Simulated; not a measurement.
# N2Mg2O2C2, r2SCAN0: a self-consistent calculation at fixed positions

Program: an electronic-structure code (development build), plane waves with its own PAW datasets. The cell is a known structure type with other elements put in, then strained and with its atoms displaced. It was generated, and needn't be a real material.

## Input

Lengths are in Å, energies in eV and positions fractional. Keys for the starting density, mixing and convergence are left out.

```yaml
crystal:
  lattice:
    - [5.342096, 0.002065, -0.053067]
    - [0.002404, 6.156312, -0.111421]
    - [-0.033122, -0.059732, 3.38376]
  atoms:
    - { symbol: "N", position: [0.779349, 0.2495, 0.209291] }
    - { symbol: "N", position: [0.210378, 0.74789, 0.772118] }
    - { symbol: Mg, position: [0.003832, 0.997884, 0.989223] }
    - { symbol: Mg, position: [0.994621, 0.499755, 0.000501] }
    - { symbol: O, position: [0.381942, 0.24182, 0.435153] }
    - { symbol: O, position: [0.625186, 0.753085, 0.549774] }
    - { symbol: C, position: [0.579792, 0.252881, 0.328607] }
    - { symbol: C, position: [0.416803, 0.752793, 0.670173] }
kpoints:
  mp_grid: { grid: [2, 2, 4], shift: [0, 0, 0] }
magnetization:
  spin_polarized: false
scf:
  occupations: { method: fermi_dirac }
hamiltonian:
  pseudopotentials: { kind: paw }
  xc: r2scan0
basis:
  ecutwfc: 500
```

## Result

The hybrid ran on the mesh above. Its free energy and density were then corrected to a 4×3×5 mesh, by adding the change that an r2SCAN run showed between the two meshes.

- Free energy: -6257.6196 eV per cell, -782.2025 eV per atom (its zero depends on the PAW datasets)
- Valence electrons: 50
- k-points at the start of the run: 12
- Spin: not polarised

Electrons near each atom are the smooth valence density's integral over a sphere (radii in Å: N 1.02, Mg 1.40, O 0.95, C 1.06). The spheres may overlap, only waves up to 11 Å⁻¹ are summed, and the values aren't ionic charges.

| Atom | Electrons |
|---|---|
| N 1 | 5.60 |
| N 2 | 5.55 |
| Mg 3 | 9.08 |
| Mg 4 | 9.01 |
| O 5 | 6.16 |
| O 6 | 6.02 |
| C 7 | 6.13 |
| C 8 | 5.72 |

Long-wave Fourier components of the smooth valence density, as its integral over the cell times exp(-iG·r), in electrons:

| h k l | d, Å | Re | Im |
|---|---|---|---|
| 0 1 0 | 6.153 | 0.37 | 0.10 |
| 1 0 0 | 5.341 | 5.81 | 0.27 |
| 1 1 0 | 4.034 | 3.44 | -0.01 |
| 1 -1 0 | 4.033 | -3.96 | -1.07 |
| 0 0 1 | 3.382 | 5.04 | 0.08 |
| 0 2 0 | 3.077 | -6.24 | -0.03 |
| 0 1 -1 | 3.009 | 13.3 | -0.92 |
| 0 1 1 | 2.920 | -13.6 | -0.02 |
| 1 0 -1 | 2.883 | 15.3 | -0.74 |
| 1 0 1 | 2.832 | 27.4 | 1.26 |
| 2 0 0 | 2.671 | 9.88 | -0.23 |
| 1 2 0 | 2.666 | 20.7 | 0.17 |
| 1 -2 0 | 2.666 | 21.6 | -0.38 |
| 1 1 -1 | 2.642 | 2.49 | -0.97 |

This state isn't known to be the ground state.
